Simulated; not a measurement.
# Mn2As2Lu2, r2SCAN +U: a self-consistent calculation at fixed positions

Program: an electronic-structure code (development build), plane waves with its own PAW datasets. The cell is a known structure type with other elements put in, at an estimated volume. It was generated, and needn't be a real material.

## Input

Lengths are in Å, energies in eV and positions fractional. Keys for the starting density, mixing and convergence are left out.

```yaml
crystal:
  lattice:
    - [4.603909, 0.0, 0.0]
    - [0.0, 4.603909, 0.0]
    - [0.0, 0.0, 6.67313]
  atoms:
    - { symbol: Mn, position: [0.0, 0.0, 0.0] }
    - { symbol: Mn, position: [0.5, 0.5, 0.0] }
    - { symbol: As, position: [0.0, 0.5, 0.758] }
    - { symbol: As, position: [0.5, 0.0, 0.242] }
    - { symbol: Lu, position: [0.0, 0.0, 0.5] }
    - { symbol: Lu, position: [0.5, 0.5, 0.5] }
kpoints:
  mp_grid: { grid: [4, 4, 3], shift: [0.0, 0.0, 0.5] }
magnetization:
  spin_polarized: false
scf:
  occupations: { method: fermi_dirac }
  lower_state_search: "off"
hamiltonian:
  pseudopotentials: { kind: paw }
  xc: r2scan
  hubbard:
    projectors: all-electron-ortho-atomic
    sites: [{ species: Lu, l: f, u_eff: 4.82 }]
basis:
  ecutwfc: 500
```

## Result

- Free energy: -47020.7759 eV per cell, -7836.7960 eV per atom (its zero depends on the PAW datasets)
- Energy extrapolated to zero smearing: -47020.5374 eV per cell
- Valence electrons: 110
- k-points at the start of the run: 12
- Spin: not polarised

Electrons near each atom are the smooth valence density's integral over a sphere (radii in Å: Mn 1.40, As 1.40, Lu 1.40). The spheres may overlap, only waves up to 11 Å⁻¹ are summed, and the values aren't ionic charges.

| Atom | Electrons |
|---|---|
| Mn 1 | 13.92 |
| Mn 2 | 13.92 |
| As 3 | 14.14 |
| As 4 | 14.14 |
| Lu 5 | 22.94 |
| Lu 6 | 22.94 |

Eigenvalues of the Hubbard occupation matrices (for one spin):

- Lu 5 4f: 1.00 1.00 1.00 1.00 1.00 1.00 1.00
- Lu 6 4f: 1.00 1.00 1.00 1.00 1.00 1.00 1.00

Long-wave Fourier components of the smooth valence density, as its integral over the cell times exp(-iG·r), in electrons:

| h k l | d, Å | Re | Im |
|---|---|---|---|
| 0 0 1 | 6.673 | -16.5 | 0.00 |
| 0 1 1 | 3.789 | 0.00 | -23.0 |
| 0 1 -1 | 3.789 | 0.00 | 23.0 |
| 1 0 1 | 3.789 | 0.00 | 23.0 |
| 1 0 -1 | 3.789 | 0.00 | -23.0 |
| 0 0 2 | 3.337 | 37.0 | 0.00 |
| 1 1 0 | 3.256 | 36.4 | 0.00 |
| 1 -1 0 | 3.256 | 36.4 | 0.00 |
| 1 1 1 | 2.926 | -14.4 | 0.00 |
| 1 1 -1 | 2.926 | -14.4 | 0.00 |
| 1 -1 1 | 2.926 | -14.4 | 0.00 |
| 1 -1 -1 | 2.926 | -14.4 | 0.00 |
| 0 1 2 | 2.702 | 0.00 | -1.63 |
| 0 1 -2 | 2.702 | 0.00 | 1.63 |

This state isn't known to be the ground state.
